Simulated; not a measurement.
# N2CeSr, PBE: a self-consistent calculation at fixed positions

Program: an electronic-structure code (development build), plane waves with its own PAW datasets. The cell is strained, with displaced atoms. It was generated, and needn't be a real material.

## Input

Lengths are in Å, energies in eV and positions fractional. Keys for the starting density, mixing and convergence are left out.

```yaml
crystal:
  lattice:
    - [1.817989, 3.126684, 0.137313]
    - [-1.814901, 3.124901, 0.029176]
    - [-1.637205, 1.199904, 5.53675]
  atoms:
    - { symbol: "N", position: [0.227593, 0.532744, 0.703445] }
    - { symbol: "N", position: [0.768269, 0.471086, 0.291199] }
    - { symbol: Ce, position: [0.46847, 0.995481, 0.495967] }
    - { symbol: Sr, position: [0.008681, 0.993876, 9.8e-05] }
kpoints:
  mp_grid: { grid: [6, 6, 3], shift: [0.5, 0.0, 0.0] }
magnetization:
  spin_polarized: false
scf:
  occupations: { method: fermi_dirac }
  lower_state_search: "off"
hamiltonian:
  pseudopotentials: { kind: paw }
  xc: pbe
basis:
  ecutwfc: 420
```

## Result

- Free energy: -10892.0543 eV per cell, -2723.0136 eV per atom (its zero depends on the PAW datasets)
- Energy extrapolated to zero smearing: -10892.0532 eV per cell
- Valence electrons: 32
- k-points at the start of the run: 54
- Spin: not polarised

Electrons near each atom are the smooth valence density's integral over a sphere (radii in Å: N 1.02, Ce 1.40, Sr 1.40). The spheres may overlap, only waves up to 11 Å⁻¹ are summed, and the values aren't ionic charges.

| Atom | Electrons |
|---|---|
| N 1 | 4.84 |
| N 2 | 4.84 |
| Ce 3 | 9.63 |
| Sr 4 | 8.23 |

Long-wave Fourier components of the smooth valence density, as its integral over the cell times exp(-iG·r), in electrons:

| h k l | d, Å | Re | Im |
|---|---|---|---|
| 0 0 1 | 5.549 | -3.73 | -0.27 |
| 1 0 0 | 3.127 | 1.07 | -1.23 |
| 0 1 1 | 3.070 | 0.67 | -0.07 |
| 1 1 0 | 3.038 | 0.69 | -1.14 |
| 1 1 1 | 2.978 | 2.14 | 0.95 |
| 0 1 0 | 2.962 | 2.22 | 0.40 |
| 1 0 -1 | 2.858 | 1.87 | 0.52 |
| 0 0 2 | 2.775 | 2.59 | 0.01 |
| 1 0 1 | 2.607 | 13.0 | 0.72 |
| 0 1 2 | 2.475 | 12.1 | 0.49 |
| 1 1 -1 | 2.434 | 11.7 | 0.43 |
| 1 1 2 | 2.343 | 3.18 | -0.71 |
| 0 1 -1 | 2.314 | 2.98 | 0.05 |
| 1 0 -2 | 2.195 | 2.72 | -0.52 |

This state isn't known to be the ground state.
